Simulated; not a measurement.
# K2Cl2, a composed functional: a self-consistent calculation at fixed positions

Program: an electronic-structure code (development build), plane waves with its own PAW datasets. The cell is strained, with displaced atoms. It was generated, and needn't be a real material.

## Input

Lengths are in Å, energies in eV and positions fractional. Keys for the starting density, mixing and convergence are left out.

```yaml
crystal:
  lattice:
    - [-3.299729, 0.010968, 3.311025]
    - [3.297702, 0.00321, 3.308998]
    - [-0.007758, 6.60834, 0.014178]
  atoms:
    - { symbol: K, position: [0.993216, 0.028472, 0.995779] }
    - { symbol: K, position: [0.475253, 0.44169, 0.50714] }
    - { symbol: Cl, position: [0.051995, 0.044355, 0.496593] }
    - { symbol: Cl, position: [0.456982, 0.544185, 0.989843] }
kpoints:
  mp_grid: { grid: [2, 2, 2], shift: [0, 0, 0] }
magnetization:
  spin_polarized: false
scf:
  occupations: { method: fermi_dirac }
hamiltonian:
  pseudopotentials: { kind: paw }
  xc:
    exchange: pbe
    correlation: pbe
    exx: { coeff: 0.456, omega: 0.141 }
basis:
  ecutwfc: 420
```

## Result

The hybrid ran on the mesh above. Its free energy and density were then corrected to a 4×4×3 mesh, by adding the change that a PBE run showed between the two meshes.

- Free energy: -5248.3890 eV per cell, -1312.0972 eV per atom (its zero depends on the PAW datasets)
- Valence electrons: 32
- k-points at the start of the run: 8
- Spin: not polarised

Electrons near each atom are the smooth valence density's integral over a sphere (radii in Å: K 1.40, Cl 1.28). The spheres may overlap, only waves up to 11 Å⁻¹ are summed, and the values aren't ionic charges.

| Atom | Electrons |
|---|---|
| K 1 | 7.80 |
| K 2 | 7.84 |
| Cl 3 | 6.26 |
| Cl 4 | 6.24 |

Long-wave Fourier components of the smooth valence density, as its integral over the cell times exp(-iG·r), in electrons:

| h k l | d, Å | Re | Im |
|---|---|---|---|
| 0 0 1 | 6.608 | -0.01 | 0.81 |
| 1 0 0 | 4.674 | -0.02 | -4.02 |
| 0 1 0 | 4.672 | 0.32 | -3.62 |
| 1 0 1 | 3.825 | 3.04 | 0.96 |
| 0 1 1 | 3.817 | 2.49 | 3.22 |
| 0 1 -1 | 3.812 | 2.47 | 4.19 |
| 1 0 -1 | 3.808 | 2.87 | 1.95 |
| 1 1 0 | 3.310 | 17.6 | -0.39 |
| 0 0 2 | 3.304 | 19.1 | 0.50 |
| 1 -1 0 | 3.299 | 18.3 | 1.99 |
| 1 1 1 | 2.965 | 1.10 | -0.69 |
| 1 1 -1 | 2.954 | 1.36 | -1.67 |
| 1 -1 1 | 2.954 | -0.64 | 4.58 |
| 1 -1 -1 | 2.949 | -0.43 | 3.64 |

This state isn't known to be the ground state.
